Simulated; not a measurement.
# PbS4Cd, r2SCAN: a self-consistent calculation at fixed positions

Program: an electronic-structure code (development build), plane waves with its own PAW datasets. The cell is a known structure type with other elements put in, at an estimated volume. It was generated, and needn't be a real material.

## Input

Lengths are in Å, energies in eV and positions fractional. Keys for the starting density, mixing and convergence are left out.

```yaml
crystal:
  lattice:
    - [0.0, 0.0, 4.375166]
    - [5.799874, -5.799874, 2.187583]
    - [5.799874, 5.799874, -2.187583]
  atoms:
    - { symbol: Pb, position: [0.0, 0.0, 0.0] }
    - { symbol: S, position: [0.424, 0.014, 0.282] }
    - { symbol: S, position: [0.562, 0.282, 0.986] }
    - { symbol: S, position: [0.156, 0.986, 0.718] }
    - { symbol: S, position: [0.858, 0.718, 0.014] }
    - { symbol: Cd, position: [0.75, 0.5, 0.5] }
kpoints:
  mp_grid: { grid: [5, 3, 3], shift: [0.5, 0.5, 0.5] }
magnetization:
  spin_polarized: false
scf:
  occupations: { method: fermi_dirac }
  lower_state_search: "off"
hamiltonian:
  pseudopotentials: { kind: paw }
  xc: r2scan
basis:
  ecutwfc: 500
```

## Result

- Free energy: -23805.3023 eV per cell, -3967.5504 eV per atom (its zero depends on the PAW datasets)
- Energy extrapolated to zero smearing: -23805.0575 eV per cell
- Valence electrons: 58
- k-points at the start of the run: 23
- Spin: not polarised

Electrons near each atom are the smooth valence density's integral over a sphere (radii in Å: Pb 1.40, S 1.32, Cd 1.40). The spheres may overlap, only waves up to 11 Å⁻¹ are summed, and the values aren't ionic charges.

| Atom | Electrons |
|---|---|
| Pb 1 | 11.88 |
| S 2 | 4.90 |
| S 3 | 4.90 |
| S 4 | 4.90 |
| S 5 | 4.90 |
| Cd 6 | 18.46 |

Long-wave Fourier components of the smooth valence density, as its integral over the cell times exp(-iG·r), in electrons:

| h k l | d, Å | Re | Im |
|---|---|---|---|
| 0 0 1 | 8.202 | 2.49 | 0.00 |
| 0 1 0 | 8.202 | 2.49 | 0.00 |
| 0 1 1 | 5.800 | 25.0 | 0.00 |
| 0 1 -1 | 5.800 | 25.0 | 0.00 |
| 0 0 2 | 4.101 | 25.7 | 0.00 |
| 0 2 0 | 4.101 | 25.7 | 0.00 |
| 1 0 0 | 4.094 | 7.14 | 15.3 |
| 1 0 -1 | 4.094 | 7.14 | -15.3 |
| 1 1 0 | 4.094 | 7.14 | -15.3 |
| 1 1 -1 | 4.094 | 7.14 | 15.3 |
| 0 1 2 | 3.668 | -12.4 | 0.00 |
| 0 1 -2 | 3.668 | -15.2 | 0.00 |
| 0 2 1 | 3.668 | -15.2 | 0.00 |
| 0 2 -1 | 3.668 | -12.4 | 0.00 |

This state isn't known to be the ground state.
